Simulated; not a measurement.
# CuZr2Ge3, r2SCAN: a self-consistent calculation at fixed positions

Program: an electronic-structure code (development build), plane waves with its own PAW datasets. The cell is a known structure type with other elements put in, then strained and with its atoms displaced. It was generated, and needn't be a real material.

## Input

Lengths are in Å, energies in eV and positions fractional. Keys for the starting density, mixing and convergence are left out.

```yaml
crystal:
  lattice:
    - [3.756447, 0.017211, -0.061803]
    - [0.017211, 3.652264, 0.043711]
    - [-0.136409, 0.096478, 8.120483]
  atoms:
    - { symbol: Cu, position: [0.001479, 0.010553, 0.999596] }
    - { symbol: Zr, position: [0.012578, 0.493609, 0.747527] }
    - { symbol: Zr, position: [0.509648, 0.011623, 0.267459] }
    - { symbol: Ge, position: [0.510321, 0.492021, 0.012913] }
    - { symbol: Ge, position: [0.990532, 0.49376, 0.378734] }
    - { symbol: Ge, position: [0.48763, 0.994523, 0.609937] }
kpoints:
  mp_grid: { grid: [5, 5, 3], shift: [0.5, 0.0, 0.5] }
magnetization:
  spin_polarized: false
scf:
  occupations: { method: fermi_dirac }
  lower_state_search: "off"
hamiltonian:
  pseudopotentials: { kind: paw }
  xc: r2scan
basis:
  ecutwfc: 500
```

## Result

- Free energy: -27930.7911 eV per cell, -4655.1318 eV per atom (its zero depends on the PAW datasets)
- Energy extrapolated to zero smearing: -27930.7188 eV per cell
- Valence electrons: 85
- k-points at the start of the run: 38
- Spin: not polarised

Electrons near each atom are the smooth valence density's integral over a sphere (radii in Å: Cu 1.40, Zr 1.40, Ge 1.40). The spheres may overlap, only waves up to 11 Å⁻¹ are summed, and the values aren't ionic charges.

| Atom | Electrons |
|---|---|
| Cu 1 | 18.68 |
| Zr 2 | 9.94 |
| Zr 3 | 10.08 |
| Ge 4 | 13.17 |
| Ge 5 | 13.04 |
| Ge 6 | 13.01 |

Long-wave Fourier components of the smooth valence density, as its integral over the cell times exp(-iG·r), in electrons:

| h k l | d, Å | Re | Im |
|---|---|---|---|
| 0 0 1 | 8.115 | 10.3 | -1.67 |
| 0 0 2 | 4.058 | 14.3 | -0.02 |
| 1 0 0 | 3.755 | 4.93 | 0.22 |
| 0 1 0 | 3.651 | 4.98 | -2.47 |
| 1 0 -1 | 3.452 | 4.16 | 0.07 |
| 1 0 1 | 3.365 | 8.05 | 1.08 |
| 0 1 1 | 3.360 | 3.02 | -0.09 |
| 0 1 -1 | 3.300 | 4.58 | -2.94 |
| 1 0 -2 | 2.803 | 4.80 | -18.2 |
| 0 1 2 | 2.747 | 6.98 | -16.1 |
| 1 0 2 | 2.711 | 2.28 | 18.7 |
| 0 0 3 | 2.705 | 35.0 | -1.24 |
| 0 1 -2 | 2.682 | 5.61 | 14.3 |
| 1 1 0 | 2.631 | -4.97 | -2.19 |

This state isn't known to be the ground state.
